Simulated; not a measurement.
# K2WNiO6, r2SCAN: a self-consistent calculation at fixed positions

Program: an electronic-structure code (development build), plane waves with its own PAW datasets. The cell is a known structure type with other elements put in, at an estimated volume. It was generated, and needn't be a real material.

## Input

Lengths are in Å, energies in eV and positions fractional. Keys for the starting density, mixing and convergence are left out.

```yaml
crystal:
  lattice:
    - [0.0, 4.068941, 4.068941]
    - [4.068941, 0.0, 4.068941]
    - [4.068941, 4.068941, 0.0]
  atoms:
    - { symbol: K, position: [0.25, 0.25, 0.25] }
    - { symbol: K, position: [0.75, 0.75, 0.75] }
    - { symbol: W, position: [0.0, 0.0, 0.0] }
    - { symbol: Ni, position: [0.5, 0.5, 0.5] }
    - { symbol: O, position: [0.753, 0.247, 0.247] }
    - { symbol: O, position: [0.247, 0.753, 0.247] }
    - { symbol: O, position: [0.247, 0.753, 0.753] }
    - { symbol: O, position: [0.753, 0.247, 0.753] }
    - { symbol: O, position: [0.247, 0.247, 0.753] }
    - { symbol: O, position: [0.753, 0.753, 0.247] }
kpoints:
  mp_grid: { grid: [4, 4, 4], shift: [0.0, 0.0, 0.0] }
magnetization:
  spin_polarized: false
scf:
  occupations: { method: fermi_dirac, width: 0.0442 }
  lower_state_search: "off"
hamiltonian:
  pseudopotentials: { kind: paw }
  xc: r2scan
basis:
  ecutwfc: 500
```

## Result

- Free energy: -22738.8808 eV per cell, -2273.8881 eV per atom (its zero depends on the PAW datasets)
- Energy extrapolated to zero smearing: -22738.8609 eV per cell
- Valence electrons: 86
- k-points at the start of the run: 8
- Spin: not polarised

Electrons near each atom are the smooth valence density's integral over a sphere (radii in Å: K 1.40, W 1.40, Ni 1.38, O 0.95). The spheres may overlap, only waves up to 11 Å⁻¹ are summed, and the values aren't ionic charges.

| Atom | Electrons |
|---|---|
| K 1 | 7.90 |
| K 2 | 7.90 |
| W 3 | 12.64 |
| Ni 4 | 17.43 |
| O 5 | 5.61 |
| O 6 | 5.61 |
| O 7 | 5.61 |
| O 8 | 5.61 |
| O 9 | 5.61 |
| O 10 | 5.61 |

Long-wave Fourier components of the smooth valence density, as its integral over the cell times exp(-iG·r), in electrons:

| h k l | d, Å | Re | Im |
|---|---|---|---|
| 0 0 1 | 4.698 | -4.84 | 0.00 |
| 0 1 0 | 4.698 | -4.84 | 0.00 |
| 1 0 0 | 4.698 | -4.84 | 0.00 |
| 1 1 1 | 4.698 | -4.84 | 0.00 |
| 0 1 1 | 4.069 | 21.8 | 0.00 |
| 1 0 1 | 4.069 | 21.8 | 0.00 |
| 1 1 0 | 4.069 | 21.8 | 0.00 |
| 0 1 -1 | 2.877 | 20.8 | 0.00 |
| 1 0 -1 | 2.877 | 20.8 | 0.00 |
| 1 1 2 | 2.877 | 20.8 | 0.00 |
| 1 2 1 | 2.877 | 20.8 | 0.00 |
| 1 -1 0 | 2.877 | 20.8 | 0.00 |
| 2 1 1 | 2.877 | 20.8 | 0.00 |
| 0 1 2 | 2.454 | -6.69 | 0.00 |

This state isn't known to be the ground state.
